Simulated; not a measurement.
# SrGa4, PBE: a self-consistent calculation at fixed positions

Program: an electronic-structure code (development build), plane waves with its own PAW datasets. The cell matches entry 2206349 of the Crystallography Open Database, at 0.989 times its volume per atom.

## Input

Lengths are in Å, energies in eV and positions fractional. Keys for the starting density, mixing and convergence are left out.

```yaml
crystal:
  lattice:
    - [0.0, 4.431145, 0.0]
    - [4.431145, 0.0, 0.0]
    - [2.215572, 2.215572, -5.345391]
  atoms:
    - { symbol: Sr, position: [0.0, 0.0, 0.0] }
    - { symbol: Ga, position: [0.75, 0.25, 0.5] }
    - { symbol: Ga, position: [0.25, 0.75, 0.5] }
    - { symbol: Ga, position: [0.38299, 0.38299, 0.23402] }
    - { symbol: Ga, position: [0.61701, 0.61701, 0.76598] }
kpoints:
  mp_grid: { grid: [5, 5, 4], shift: [0.5, 0.5, 0.0] }
magnetization:
  spin_polarized: false
scf:
  occupations: { method: fermi_dirac }
  lower_state_search: "off"
hamiltonian:
  pseudopotentials: { kind: paw }
  xc: pbe
basis:
  ecutwfc: 420
```

## Result

- Free energy: -18678.3170 eV per cell, -3735.6634 eV per atom (its zero depends on the PAW datasets)
- Energy extrapolated to zero smearing: -18678.2900 eV per cell
- Valence electrons: 62
- k-points at the start of the run: 33
- Spin: not polarised

Electrons near each atom are the smooth valence density's integral over a sphere (radii in Å: Sr 1.40, Ga 1.40). The spheres may overlap, only waves up to 11 Å⁻¹ are summed, and the values aren't ionic charges.

| Atom | Electrons |
|---|---|
| Sr 1 | 8.03 |
| Ga 2 | 12.07 |
| Ga 3 | 12.07 |
| Ga 4 | 12.17 |
| Ga 5 | 12.17 |

Long-wave Fourier components of the smooth valence density, as its integral over the cell times exp(-iG·r), in electrons:

| h k l | d, Å | Re | Im |
|---|---|---|---|
| 0 0 1 | 5.345 | -13.0 | 0.00 |
| 0 1 0 | 4.093 | -9.37 | 0.00 |
| 0 1 1 | 4.093 | -9.38 | 0.00 |
| 1 0 0 | 4.093 | -9.37 | 0.00 |
| 1 0 1 | 4.093 | -9.38 | 0.00 |
| 1 1 1 | 3.133 | 4.75 | 0.00 |
| 1 -1 0 | 3.133 | 4.77 | 0.00 |
| 0 1 2 | 2.777 | 14.5 | 0.00 |
| 1 0 2 | 2.777 | 14.5 | 0.00 |
| 0 1 -1 | 2.777 | 14.5 | 0.00 |
| 1 0 -1 | 2.777 | 14.5 | 0.00 |
| 1 1 0 | 2.703 | 22.8 | 0.00 |
| 1 1 2 | 2.703 | 22.8 | 0.00 |
| 1 -1 1 | 2.703 | 22.8 | 0.00 |

This state isn't known to be the ground state.
